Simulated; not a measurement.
# SrO6GeTe, PBE: a self-consistent calculation at fixed positions

Program: an electronic-structure code (development build), plane waves with its own PAW datasets. The cell is strained, with displaced atoms. It was generated, and needn't be a real material.

## Input

Lengths are in Å, energies in eV and positions fractional. Keys for the starting density, mixing and convergence are left out.

```yaml
crystal:
  lattice:
    - [2.385448, 4.263368, 0.003747]
    - [-2.546737, 4.356488, 0.028285]
    - [-0.026177, 0.019729, 5.270579]
  atoms:
    - { symbol: Sr, position: [0.047514, 0.965533, 0.041691] }
    - { symbol: O, position: [0.345281, 0.63874, 0.296534] }
    - { symbol: O, position: [0.991135, 0.372547, 0.373925] }
    - { symbol: O, position: [0.561645, 0.05476, 0.304174] }
    - { symbol: O, position: [0.009298, 0.615988, 0.705349] }
    - { symbol: O, position: [0.700401, 0.333557, 0.676149] }
    - { symbol: O, position: [0.335301, 0.032012, 0.721249] }
    - { symbol: Ge, position: [0.677797, 0.687548, 0.516796] }
    - { symbol: Te, position: [0.365319, 0.330436, 0.508656] }
kpoints:
  mp_grid: { grid: [4, 4, 4], shift: [0.0, 0.5, 0.0] }
magnetization:
  spin_polarized: false
scf:
  occupations: { method: fermi_dirac, width: 0.0872 }
  lower_state_search: "off"
hamiltonian:
  pseudopotentials: { kind: paw }
  xc: pbe
basis:
  ecutwfc: 420
```

## Result

- Free energy: -18219.6096 eV per cell, -2024.4011 eV per atom (its zero depends on the PAW datasets)
- Energy extrapolated to zero smearing: -18219.6096 eV per cell
- Valence electrons: 76
- k-points at the start of the run: 32
- Spin: not polarised

Electrons near each atom are the smooth valence density's integral over a sphere (radii in Å: Sr 1.40, O 0.95, Ge 1.40, Te 1.40). The spheres may overlap, only waves up to 11 Å⁻¹ are summed, and the values aren't ionic charges.

| Atom | Electrons |
|---|---|
| Sr 1 | 8.30 |
| O 2 | 5.88 |
| O 3 | 5.97 |
| O 4 | 6.05 |
| O 5 | 5.88 |
| O 6 | 5.81 |
| O 7 | 5.77 |
| Ge 8 | 14.69 |
| Te 9 | 16.53 |

Long-wave Fourier components of the smooth valence density, as the integral over the cell of the density times exp(-iG·r), in electrons:

| h k l | d, Å | Re | Im |
|---|---|---|---|
| 0 0 1 | 5.270 | -29.7 | 1.33 |
| 0 1 0 | 4.349 | -7.03 | -2.16 |
| 1 1 0 | 4.308 | -8.96 | 0.81 |
| 1 0 0 | 4.211 | -7.79 | -2.49 |
| 0 1 1 | 3.375 | 17.5 | 1.80 |
| 1 1 1 | 3.347 | 18.6 | -4.26 |
| 0 1 -1 | 3.335 | 15.6 | 5.42 |
| 1 1 -1 | 3.324 | 14.2 | 2.66 |
| 1 0 -1 | 3.297 | 16.9 | -5.95 |
| 1 0 1 | 3.282 | 11.6 | -1.75 |
| 0 0 2 | 2.635 | 3.73 | -2.61 |
| 1 2 0 | 2.523 | 8.81 | -2.55 |
| 1 -1 0 | 2.465 | 4.26 | -5.36 |
| 2 1 0 | 2.442 | 11.8 | -5.95 |

This state isn't known to be the ground state.
